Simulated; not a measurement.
# Se8Bi4Si, r2SCAN: a self-consistent calculation at fixed positions

Program: an electronic-structure code (development build), plane waves with its own PAW datasets. The cell is a crystal's, with a point defect. It was generated, and needn't be a real material.

## Input

Lengths are in Å, energies in eV and positions fractional. Keys for the starting density, mixing and convergence are left out.

```yaml
crystal:
  lattice:
    - [6.099064, 3.506221, 0.000381]
    - [-4.075519, 7.028855, 0.005922]
    - [4.066383, 0.000102, 6.390911]
  atoms:
    - { symbol: Se, position: [0.151546, 0.123175, 0.413493] }
    - { symbol: Se, position: [0.101265, 0.598401, 0.438369] }
    - { symbol: Se, position: [0.636071, 0.342001, 0.427919] }
    - { symbol: Se, position: [0.643835, 0.866269, 0.414744] }
    - { symbol: Se, position: [0.285064, 0.192708, 0.747235] }
    - { symbol: Se, position: [0.275197, 0.65305, 0.725879] }
    - { symbol: Se, position: [0.769395, 0.455293, 0.749849] }
    - { symbol: Se, position: [0.870429, 0.925225, 0.698168] }
    - { symbol: Bi, position: [0.978824, 0.958109, 0.979215] }
    - { symbol: Bi, position: [0.022986, 0.475494, 0.978292] }
    - { symbol: Bi, position: [0.539473, 0.229542, 0.954158] }
    - { symbol: Bi, position: [0.521103, 0.757205, 0.988253] }
    - { symbol: Si, position: [0.173576, 0.393382, 0.53575] }
kpoints:
  mp_grid: { grid: [3, 3, 3], shift: [0.0, 0.5, 0.5] }
magnetization:
  spin_polarized: false
scf:
  occupations: { method: methfessel_paxton, width: 0.1413 }
  lower_state_search: "off"
hamiltonian:
  pseudopotentials: { kind: paw }
  xc: r2scan
basis:
  ecutwfc: 500
```

## Result

- Free energy: -94104.8501 eV per cell, -7238.8346 eV per atom (its zero depends on the PAW datasets)
- Energy extrapolated to zero smearing: -94104.8536 eV per cell
- Valence electrons: 192
- k-points at the start of the run: 14
- Spin: not polarised

Electrons near each atom are the smooth valence density's integral over a sphere (radii in Å: Se 1.40, Bi 1.40, Si 1.40). The spheres may overlap, only waves up to 11 Å⁻¹ are summed, and the values aren't ionic charges.

| Atom | Electrons |
|---|---|
| Se 1 | 15.08 |
| Se 2 | 15.14 |
| Se 3 | 14.77 |
| Se 4 | 14.73 |
| Se 5 | 14.98 |
| Se 6 | 14.99 |
| Se 7 | 15.05 |
| Se 8 | 14.96 |
| Bi 9 | 12.76 |
| Bi 10 | 12.83 |
| Bi 11 | 12.68 |
| Bi 12 | 12.67 |
| Si 13 | 3.79 |

Long-wave Fourier components of the smooth valence density, as its integral over the cell times exp(-iG·r), in electrons:

| h k l | d, Å | Re | Im |
|---|---|---|---|
| 0 1 0 | 7.747 | -4.48 | -2.78 |
| 0 0 1 | 6.392 | -12.0 | 38.4 |
| 1 0 1 | 6.164 | -0.16 | 9.29 |
| 1 0 0 | 6.163 | 9.26 | 0.55 |
| 0 1 -1 | 5.877 | 1.27 | 9.53 |
| 1 -1 1 | 5.215 | 4.33 | 6.14 |
| 1 1 0 | 5.197 | -5.68 | 11.4 |
| 1 -1 0 | 4.520 | 5.08 | -2.85 |
| 1 1 1 | 4.508 | -3.80 | 2.83 |
| 0 1 1 | 4.331 | 1.53 | -4.61 |
| 0 2 0 | 3.873 | 1.16 | 4.15 |
| 0 2 -1 | 3.870 | -4.65 | -0.01 |
| 1 -1 2 | 3.688 | -3.12 | 3.70 |
| 1 1 -1 | 3.681 | 8.31 | -11.4 |

This state isn't known to be the ground state.
